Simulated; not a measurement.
# Ba2Si2O6Mg, a composed functional: a self-consistent calculation at fixed positions

Program: an electronic-structure code (development build), plane waves with its own PAW datasets. The cell is a known structure type with other elements put in, then strained and with its atoms displaced. It was generated, and needn't be a real material.

## Input

Lengths are in Å, energies in eV and positions fractional. Keys for the starting density, mixing and convergence are left out.

```yaml
crystal:
  lattice:
    - [2.865875, 4.858477, -0.024687]
    - [-2.732129, 4.781258, 0.112023]
    - [-0.18548, -3.161277, 5.630654]
  atoms:
    - { symbol: Ba, position: [0.223723, 0.225029, 0.672293] }
    - { symbol: Ba, position: [0.777499, 0.778381, 0.332626] }
    - { symbol: Si, position: [0.414353, 0.401247, 0.226107] }
    - { symbol: Si, position: [0.590971, 0.593917, 0.778442] }
    - { symbol: O, position: [0.26135, 0.708206, 0.227753] }
    - { symbol: O, position: [0.263911, 0.255139, 0.233034] }
    - { symbol: O, position: [0.699396, 0.267931, 0.232715] }
    - { symbol: O, position: [0.729202, 0.29012, 0.761737] }
    - { symbol: O, position: [0.292031, 0.738447, 0.76236] }
    - { symbol: O, position: [0.737806, 0.731294, 0.76689] }
    - { symbol: Mg, position: [0.000651, 0.997032, 0.002013] }
kpoints:
  mp_grid: { grid: [4, 4, 3], shift: [0.5, 0.5, 0.0] }
magnetization:
  spin_polarized: false
scf:
  occupations: { method: methfessel_paxton, width: 0.0449 }
  lower_state_search: "off"
hamiltonian:
  pseudopotentials: { kind: paw }
  xc: { exchange: r2scan, correlation: pbe }
basis:
  ecutwfc: 500
```

## Result

- Free energy: -18551.3511 eV per cell, -1686.4865 eV per atom (its zero depends on the PAW datasets)
- Energy extrapolated to zero smearing: -18551.3511 eV per cell
- Valence electrons: 74
- k-points at the start of the run: 24
- Spin: not polarised

Electrons near each atom are the smooth valence density's integral over a sphere (radii in Å: Ba 1.40, Si 1.40, O 0.95, Mg 1.40). The spheres may overlap, only waves up to 11 Å⁻¹ are summed, and the values aren't ionic charges.

| Atom | Electrons |
|---|---|
| Ba 1 | 7.42 |
| Ba 2 | 7.43 |
| Si 3 | 9.46 |
| Si 4 | 9.62 |
| O 5 | 5.99 |
| O 6 | 5.99 |
| O 7 | 6.06 |
| O 8 | 6.01 |
| O 9 | 6.01 |
| O 10 | 6.03 |
| Mg 11 | 9.03 |

Long-wave Fourier components of the smooth valence density, as its integral over the cell times exp(-iG·r), in electrons:

| h k l | d, Å | Re | Im |
|---|---|---|---|
| 0 0 1 | 5.654 | 6.30 | 0.04 |
| 1 0 0 | 4.663 | 1.31 | -0.05 |
| 0 1 0 | 4.662 | 1.93 | 0.10 |
| 1 1 -1 | 4.611 | 1.95 | 0.02 |
| 1 0 -1 | 4.304 | 9.44 | -0.25 |
| 1 1 0 | 4.224 | 9.56 | 0.28 |
| 0 1 -1 | 4.073 | 9.71 | 0.63 |
| 0 1 1 | 3.257 | 1.48 | -0.12 |
| 1 0 1 | 3.153 | 1.36 | -0.33 |
| 1 1 -2 | 3.153 | 1.39 | 1.17 |
| 1 0 -2 | 2.834 | 19.2 | 0.19 |
| 0 0 2 | 2.827 | -23.7 | -0.89 |
| 2 1 -1 | 2.820 | 7.04 | -0.02 |
| 1 1 1 | 2.799 | 18.0 | 0.03 |

This state isn't known to be the ground state.
